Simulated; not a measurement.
# I4F3O8, a composed functional: a self-consistent calculation at fixed positions

Program: an electronic-structure code (development build), plane waves with its own PAW datasets. The cell is a crystal's, with a point defect. It was generated, and needn't be a real material.

## Input

Lengths are in Å, energies in eV and positions fractional. Keys for the starting density, mixing and convergence are left out.

```yaml
crystal:
  lattice:
    - [5.545012, -0.003707, -0.095509]
    - [-0.00386, 5.706183, -0.036905]
    - [-0.134962, -0.05008, 7.867633]
  atoms:
    - { symbol: I, position: [0.264854, 0.614009, 0.159983] }
    - { symbol: I, position: [0.269517, 0.375419, 0.661733] }
    - { symbol: I, position: [0.650206, 0.899639, 0.834087] }
    - { symbol: I, position: [0.801204, 0.103309, 0.328362] }
    - { symbol: F, position: [0.142554, 0.672278, 0.566472] }
    - { symbol: F, position: [0.855015, 0.192629, 0.898977] }
    - { symbol: F, position: [0.649045, 0.818158, 0.379496] }
    - { symbol: O, position: [0.956185, 0.433996, 0.241992] }
    - { symbol: O, position: [0.551365, 0.584709, 0.746502] }
    - { symbol: O, position: [0.417539, 0.074513, 0.767312] }
    - { symbol: O, position: [0.053384, 0.877077, 0.287785] }
    - { symbol: O, position: [0.095618, 0.679638, 0.938836] }
    - { symbol: O, position: [0.409627, 0.309946, 0.469759] }
    - { symbol: O, position: [0.561758, 0.84257, 0.055093] }
    - { symbol: O, position: [0.845915, 0.185804, 0.540828] }
kpoints:
  mp_grid: { grid: [3, 3, 3], shift: [0.0, 0.0, 0.0] }
magnetization:
  spin_polarized: false
scf:
  occupations: { method: fermi_dirac, width: 0.0403 }
  lower_state_search: "off"
hamiltonian:
  pseudopotentials: { kind: paw }
  xc:
    exchange: { pbe: { weight: 1.0, kappa: 0.978, mu: 0.2589 } }
    correlation: pbesol
basis:
  ecutwfc: 420
```

## Result

- Free energy: -37249.4657 eV per cell, -2483.2977 eV per atom (its zero depends on the PAW datasets)
- Energy extrapolated to zero smearing: -37249.4475 eV per cell
- Valence electrons: 137
- k-points at the start of the run: 14
- Spin: not polarised

Electrons near each atom are the smooth valence density's integral over a sphere (radii in Å: I 1.40, F 0.96, O 0.95). The spheres may overlap, only waves up to 11 Å⁻¹ are summed, and the values aren't ionic charges.

| Atom | Electrons |
|---|---|
| I 1 | 14.95 |
| I 2 | 15.51 |
| I 3 | 15.96 |
| I 4 | 15.83 |
| F 5 | 6.68 |
| F 6 | 6.66 |
| F 7 | 6.76 |
| O 8 | 5.53 |
| O 9 | 5.67 |
| O 10 | 5.93 |
| O 11 | 5.65 |
| O 12 | 5.51 |
| O 13 | 5.74 |
| O 14 | 5.71 |
| O 15 | 5.77 |

Long-wave Fourier components of the smooth valence density, as its integral over the cell times exp(-iG·r), in electrons:

| h k l | d, Å | Re | Im |
|---|---|---|---|
| 0 0 1 | 7.864 | -6.06 | 2.52 |
| 0 1 0 | 5.706 | 3.68 | 6.17 |
| 1 0 0 | 5.543 | -3.84 | 1.43 |
| 0 1 -1 | 4.647 | -5.27 | 20.6 |
| 1 0 -1 | 4.606 | -8.66 | 20.6 |
| 0 1 1 | 4.590 | 10.3 | 18.6 |
| 1 0 1 | 4.459 | 1.50 | -16.4 |
| 1 -1 0 | 3.979 | -12.3 | 46.1 |
| 1 1 0 | 3.972 | 1.82 | 31.3 |
| 0 0 2 | 3.932 | -19.2 | 8.56 |
| 1 1 -1 | 3.595 | -4.67 | 11.0 |
| 1 -1 -1 | 3.573 | -15.9 | -7.24 |
| 1 -1 1 | 3.528 | -9.97 | 16.9 |
| 1 1 1 | 3.499 | -2.80 | -30.0 |

This state isn't known to be the ground state.
